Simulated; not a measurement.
# W, a composed functional: a self-consistent calculation at fixed positions

Program: an electronic-structure code (development build), plane waves with its own PAW datasets. The cell matches entry 9006510 of the Crystallography Open Database, at 1.014 times its volume per atom.

## Input

Lengths are in Å, energies in eV and positions fractional. Keys for the starting density, mixing and convergence are left out.

```yaml
crystal:
  lattice:
    - [-1.62394621, 1.62394621, 1.62394621]
    - [1.62394621, -1.62394621, 1.62394621]
    - [1.62394621, 1.62394621, -1.62394621]
  atoms:
    - { symbol: W, position: [0.0, 0.0, 0.0] }
kpoints:
  mp_grid: { grid: [8, 8, 8], shift: [0.5, 0.5, 0.5] }
magnetization:
  spin_polarized: false
scf:
  occupations: { method: fermi_dirac }
  lower_state_search: "off"
hamiltonian:
  pseudopotentials: { kind: paw }
  xc: { exchange: slater, correlation: none }
basis:
  ecutwfc: 420
```

## Result

- Free energy: -9921.1541 eV per cell, -9921.1541 eV per atom (its zero depends on the PAW datasets)
- Energy extrapolated to zero smearing: -9921.1424 eV per cell
- Valence electrons: 14
- k-points at the start of the run: 26
- Spin: not polarised

Electrons near each atom are the smooth valence density's integral over a sphere (radii in Å: W 1.40). The spheres may overlap, only waves up to 11 Å⁻¹ are summed, and the values aren't ionic charges.

| Atom | Electrons |
|---|---|
| W 1 | 12.46 |

Long-wave Fourier components of the smooth valence density, as its integral over the cell times exp(-iG·r), in electrons:

| h k l | d, Å | Re | Im |
|---|---|---|---|
| 0 0 1 | 2.297 | 4.96 | 0.00 |
| 0 1 0 | 2.297 | 4.96 | 0.00 |
| 0 1 -1 | 2.297 | 4.96 | 0.00 |
| 1 0 0 | 2.297 | 4.96 | 0.00 |
| 1 0 -1 | 2.297 | 4.96 | 0.00 |
| 1 -1 0 | 2.297 | 4.96 | 0.00 |
| 1 1 -1 | 1.624 | 2.30 | 0.00 |
| 1 -1 1 | 1.624 | 2.30 | 0.00 |
| 1 -1 -1 | 1.624 | 2.30 | 0.00 |
| 0 1 1 | 1.326 | 1.13 | 0.00 |
| 0 1 -2 | 1.326 | 1.13 | 0.00 |
| 0 2 -1 | 1.326 | 1.13 | 0.00 |
| 1 0 1 | 1.326 | 1.13 | 0.00 |
| 1 0 -2 | 1.326 | 1.13 | 0.00 |

This state isn't known to be the ground state.
